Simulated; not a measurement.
# K8Zn8Sb7, r2SCAN: a self-consistent calculation at fixed positions

Program: an electronic-structure code (development build), plane waves with its own PAW datasets. The cell is a crystal's, with a point defect. It was generated, and needn't be a real material.

## Input

Lengths are in Å, energies in eV and positions fractional. Keys for the starting density, mixing and convergence are left out.

```yaml
crystal:
  lattice:
    - [9.17303, -0.013912, -0.009312]
    - [-4.598563, 7.953828, -0.029211]
    - [-0.010768, -0.045222, 10.599105]
  atoms:
    - { symbol: K, position: [0.021391, 0.98445, 0.996563] }
    - { symbol: K, position: [0.988943, 0.473576, 0.007023] }
    - { symbol: K, position: [0.501205, 0.010991, 0.008979] }
    - { symbol: K, position: [0.517352, 0.479889, 0.999144] }
    - { symbol: K, position: [0.971591, 0.954275, 0.502099] }
    - { symbol: K, position: [0.031398, 0.51022, 0.49583] }
    - { symbol: K, position: [0.540219, 0.021831, 0.515875] }
    - { symbol: K, position: [0.525097, 0.501333, 0.524637] }
    - { symbol: Zn, position: [0.157548, 0.346107, 0.763344] }
    - { symbol: Zn, position: [0.157934, 0.831255, 0.718582] }
    - { symbol: Zn, position: [0.69289, 0.377672, 0.753455] }
    - { symbol: Zn, position: [0.627198, 0.804946, 0.763191] }
    - { symbol: Zn, position: [0.343539, 0.173603, 0.236835] }
    - { symbol: Zn, position: [0.354618, 0.625485, 0.241387] }
    - { symbol: Zn, position: [0.833632, 0.184851, 0.26555] }
    - { symbol: Zn, position: [0.890828, 0.705176, 0.24616] }
    - { symbol: Sb, position: [0.158901, 0.821128, 0.246584] }
    - { symbol: Sb, position: [0.695699, 0.322603, 0.243923] }
    - { symbol: Sb, position: [0.634459, 0.807745, 0.238562] }
    - { symbol: Sb, position: [0.378871, 0.199407, 0.722807] }
    - { symbol: Sb, position: [0.298828, 0.666862, 0.736501] }
    - { symbol: Sb, position: [0.845825, 0.186977, 0.749043] }
    - { symbol: Sb, position: [0.820227, 0.663435, 0.755771] }
kpoints:
  mp_grid: { grid: [3, 3, 2], shift: [0.0, 0.5, 0.0] }
magnetization:
  spin_polarized: false
scf:
  occupations: { method: gaussian, width: 0.014 }
  lower_state_search: "off"
hamiltonian:
  pseudopotentials: { kind: paw }
  xc: r2scan
basis:
  ecutwfc: 500
```

## Result

- Free energy: -84443.1616 eV per cell, -3671.4418 eV per atom (its zero depends on the PAW datasets)
- Energy extrapolated to zero smearing: -84443.1612 eV per cell
- Valence electrons: 273
- k-points at the start of the run: 10
- Spin: not polarised

Electrons near each atom are the smooth valence density's integral over a sphere (radii in Å: K 1.40, Zn 1.40, Sb 1.40). The spheres may overlap, only waves up to 11 Å⁻¹ are summed, and the values aren't ionic charges.

| Atom | Electrons |
|---|---|
| K 1 | 7.82 |
| K 2 | 7.83 |
| K 3 | 7.82 |
| K 4 | 7.83 |
| K 5 | 7.81 |
| K 6 | 7.84 |
| K 7 | 7.84 |
| K 8 | 7.84 |
| Zn 9 | 11.23 |
| Zn 10 | 11.20 |
| Zn 11 | 11.51 |
| Zn 12 | 11.08 |
| Zn 13 | 10.97 |
| Zn 14 | 11.24 |
| Zn 15 | 11.33 |
| Zn 16 | 11.46 |
| Sb 17 | 13.38 |
| Sb 18 | 13.31 |
| Sb 19 | 13.23 |
| Sb 20 | 13.16 |
| Sb 21 | 13.30 |
| Sb 22 | 13.19 |
| Sb 23 | 13.34 |

Long-wave Fourier components of the smooth valence density, as the integral over the cell of the density times exp(-iG·r), in electrons:

| h k l | d, Å | Re | Im |
|---|---|---|---|
| 0 0 1 | 10.599 | -0.57 | 15.1 |
| 1 -1 0 | 7.955 | -13.0 | -14.8 |
| 0 1 0 | 7.947 | -6.44 | 12.2 |
| 1 0 0 | 7.934 | -4.99 | 14.8 |
| 0 1 -1 | 6.384 | -11.5 | 10.2 |
| 1 0 -1 | 6.370 | -9.42 | -1.79 |
| 1 -1 1 | 6.370 | -4.71 | 6.18 |
| 1 -1 -1 | 6.355 | 9.64 | -6.56 |
| 1 0 1 | 6.333 | 6.81 | 4.45 |
| 0 1 1 | 6.332 | 8.07 | -14.9 |
| 0 0 2 | 5.299 | -113 | -14.7 |
| 1 -2 0 | 4.594 | 8.04 | -16.1 |
| 2 -1 0 | 4.587 | -14.8 | -6.85 |
| 1 1 0 | 4.582 | 15.0 | 4.73 |

This state isn't known to be the ground state.
